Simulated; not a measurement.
# CrCs2F6, PBE: a self-consistent calculation at fixed positions

Program: an electronic-structure code (development build), plane waves with its own PAW datasets. The cell is a slab in vacuum. It was generated, and needn't be a real material.

## Input

Lengths are in Å, energies in eV and positions fractional. Keys for the starting density, mixing and convergence are left out.

```yaml
crystal:
  lattice:
    - [6.127117, 0.0, 0.0]
    - [-3.21338, 5.127495, 0.0]
    - [0.0, 0.0, 19.45732168]
  atoms:
    - { symbol: Cr, position: [0.85048, 0.175138, 0.50376868] }
    - { symbol: Cs, position: [0.511203, 0.532302, 0.56314645] }
    - { symbol: Cs, position: [0.152464, 0.838558, 0.43685355] }
    - { symbol: F, position: [0.939899, 0.443865, 0.55210744] }
    - { symbol: F, position: [0.999562, 0.065081, 0.55258389] }
    - { symbol: F, position: [0.687124, 0.893919, 0.45369591] }
    - { symbol: F, position: [0.721137, 0.306913, 0.45764569] }
    - { symbol: F, position: [0.098827, 0.300881, 0.44734969] }
    - { symbol: F, position: [0.579526, 0.036218, 0.54877049] }
kpoints:
  mp_grid: { grid: [4, 4, 1], shift: [0.5, 0.5, 0.0] }
magnetization:
  spin_polarized: false
scf:
  occupations: { method: methfessel_paxton, width: 0.1218 }
  lower_state_search: "off"
hamiltonian:
  pseudopotentials: { kind: paw }
  xc: pbe
efield:
  axis: 3
  dipole_correction: true
  amplitude: -0.218
basis:
  ecutwfc: 420
```

## Result

- Free energy: -19573.5299 eV per cell, -2174.8367 eV per atom (its zero depends on the PAW datasets)
- Energy extrapolated to zero smearing: -19573.5111 eV per cell
- Valence electrons: 74
- k-points at the start of the run: 8
- Spin: not polarised

Electrons near each atom are the smooth valence density's integral over a sphere (radii in Å: Cr 1.40, Cs 1.40, F 0.96). The spheres may overlap, only waves up to 11 Å⁻¹ are summed, and the values aren't ionic charges.

| Atom | Electrons |
|---|---|
| Cr 1 | 18.24 |
| Cs 2 | 6.71 |
| Cs 3 | 6.70 |
| F 4 | 6.81 |
| F 5 | 6.82 |
| F 6 | 6.78 |
| F 7 | 6.85 |
| F 8 | 6.80 |
| F 9 | 6.84 |

Long-wave Fourier components of the smooth valence density, as its integral over the cell times exp(-iG·r), in electrons:

| h k l | d, Å | Re | Im |
|---|---|---|---|
| 0 0 1 | 19.457 | -69.8 | 0.87 |
| 0 0 2 | 9.729 | 58.1 | -1.54 |
| 0 0 3 | 6.486 | -41.7 | 1.87 |
| 1 -1 0 | 5.327 | -10.5 | 19.2 |
| 1 0 0 | 5.192 | 12.9 | 19.3 |
| 1 -1 1 | 5.138 | 9.44 | -17.5 |
| 1 -1 -1 | 5.138 | 11.4 | -20.1 |
| 0 1 0 | 5.128 | 9.63 | -18.8 |
| 1 0 1 | 5.016 | -14.2 | -20.6 |
| 1 0 -1 | 5.016 | -10.7 | -17.3 |
| 0 1 1 | 4.958 | -8.26 | 17.0 |
| 0 1 -1 | 4.958 | -10.7 | 20.0 |
| 0 0 4 | 4.864 | 23.8 | -1.81 |
| 1 -1 2 | 4.673 | -8.57 | 15.5 |

This state isn't known to be the ground state.
